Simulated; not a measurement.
# CaZr2Sb2, a composed functional: a self-consistent calculation at fixed positions

Program: an electronic-structure code (development build), plane waves with its own PAW datasets. The cell is a known structure type with other elements put in, at an estimated volume. It was generated, and needn't be a real material.

## Input

Lengths are in Å, energies in eV and positions fractional. Keys for the starting density, mixing and convergence are left out.

```yaml
crystal:
  lattice:
    - [2.275935, 3.942035, 0.0]
    - [-2.275935, 3.942035, 0.0]
    - [0.0, 0.0, 7.478072]
  atoms:
    - { symbol: Ca, position: [0.0, 0.0, 0.0] }
    - { symbol: Zr, position: [0.3333, 0.3334, 0.6342] }
    - { symbol: Zr, position: [0.6667, 0.6666, 0.3658] }
    - { symbol: Sb, position: [0.3333, 0.3334, 0.2507] }
    - { symbol: Sb, position: [0.6667, 0.6666, 0.7493] }
kpoints:
  mp_grid: { grid: [5, 5, 3], shift: [0.0, 0.0, 0.0] }
magnetization:
  spin_polarized: false
scf:
  occupations: { method: fermi_dirac }
  lower_state_search: "off"
hamiltonian:
  pseudopotentials: { kind: paw }
  xc: { exchange: b88, correlation: none }
basis:
  ecutwfc: 420
```

## Result

- Free energy: -22946.1347 eV per cell, -4589.2269 eV per atom (its zero depends on the PAW datasets)
- Energy extrapolated to zero smearing: -22946.0534 eV per cell
- Valence electrons: 64
- k-points at the start of the run: 24
- Spin: not polarised

Electrons near each atom are the smooth valence density's integral over a sphere (radii in Å: Ca 1.40, Zr 1.40, Sb 1.40). The spheres may overlap, only waves up to 11 Å⁻¹ are summed, and the values aren't ionic charges.

| Atom | Electrons |
|---|---|
| Ca 1 | 8.45 |
| Zr 2 | 10.15 |
| Zr 3 | 10.15 |
| Sb 4 | 13.50 |
| Sb 5 | 13.50 |

Long-wave Fourier components of the smooth valence density, as its integral over the cell times exp(-iG·r), in electrons:

| h k l | d, Å | Re | Im |
|---|---|---|---|
| 0 0 1 | 7.478 | -5.32 | 0.00 |
| 0 1 0 | 3.942 | -11.8 | 0.00 |
| 1 0 0 | 3.942 | -11.8 | 0.00 |
| 1 1 0 | 3.942 | -11.8 | 0.00 |
| 0 0 2 | 3.739 | -16.0 | 0.00 |
| 0 1 1 | 3.487 | 2.51 | 0.00 |
| 0 1 -1 | 3.487 | 19.4 | 0.00 |
| 1 0 1 | 3.487 | 2.50 | 0.00 |
| 1 0 -1 | 3.487 | 19.4 | 0.00 |
| 1 1 1 | 3.487 | 19.4 | 0.00 |
| 1 1 -1 | 3.487 | 2.50 | 0.00 |
| 0 1 2 | 2.713 | 5.03 | 0.00 |
| 0 1 -2 | 2.713 | 22.7 | 0.00 |
| 1 0 2 | 2.713 | 5.02 | 0.00 |

This state isn't known to be the ground state.
